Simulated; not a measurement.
# NdBi, a composed functional: a self-consistent calculation at fixed positions

Program: an electronic-structure code (development build), plane waves with its own PAW datasets. The cell matches entry 9008686 of the Crystallography Open Database, at 1.027 times its volume per atom.

## Input

Lengths are in Å, energies in eV and positions fractional. Keys for the starting density, mixing and convergence are left out.

```yaml
crystal:
  lattice:
    - [0.0, 3.240281, 3.240281]
    - [3.240281, 0.0, 3.240281]
    - [3.240281, 3.240281, 0.0]
  atoms:
    - { symbol: Nd, position: [0.0, 0.0, 0.0], spin: 3.0 }
    - { symbol: Bi, position: [0.5, 0.5, 0.5], spin: 0.0 }
kpoints:
  mp_grid: { grid: [3, 3, 3], shift: [0, 0, 0] }
magnetization:
  spin_polarized: true
scf:
  occupations: { method: gaussian, width: 0.1715 }
hamiltonian:
  pseudopotentials: { kind: paw }
  xc:
    exchange: pbe
    correlation: pbe
    exx: { coeff: 0.421, omega: 0.252 }
basis:
  ecutwfc: 420
```

## Result

The hybrid ran on the mesh above. Its free energy and density were then corrected to a 5×5×5 mesh, by adding the change that a PBE run showed between the two meshes.

- Free energy: -19741.6777 eV per cell, -9870.8388 eV per atom (its zero depends on the PAW datasets)
- Valence electrons: 29
- Spin: collinear
- Total spin moment of the cell: about 3.1 μB

Electrons near each atom are the smooth valence density's integral over a sphere (radii in Å: Nd 1.40, Bi 1.40). The spheres may overlap, only waves up to 11 Å⁻¹ are summed, and the values aren't ionic charges. The spin moments are the program's own, from other spheres that don't overlap.

| Atom | Electrons | Spin moment, μB |
|---|---|---|
| Nd 1 | 11.31 | 3.10 |
| Bi 2 | 13.07 | -0.06 |

Long-wave Fourier components of the smooth valence density, as its integral over the cell times exp(-iG·r), in electrons:

| h k l | d, Å | Re | Im |
|---|---|---|---|
| 0 0 1 | 3.742 | -1.69 | 0.00 |
| 0 1 0 | 3.742 | -1.69 | 0.00 |
| 1 0 0 | 3.742 | -1.69 | 0.00 |
| 1 1 1 | 3.742 | -1.68 | 0.00 |
| 0 1 1 | 3.240 | 15.6 | 0.00 |
| 1 0 1 | 3.240 | 15.6 | 0.00 |
| 1 1 0 | 3.240 | 15.6 | 0.00 |
| 0 1 -1 | 2.291 | 9.71 | 0.00 |
| 1 0 -1 | 2.291 | 9.71 | 0.00 |
| 1 1 2 | 2.291 | 9.71 | 0.00 |
| 1 -1 0 | 2.291 | 9.71 | 0.00 |
| 1 2 1 | 2.291 | 9.71 | 0.00 |
| 2 1 1 | 2.291 | 9.71 | 0.00 |
| 0 1 2 | 1.954 | -1.10 | 0.00 |

This state isn't known to be the ground state. An open f shell has many self-consistent states, and a run often ends in a higher one.
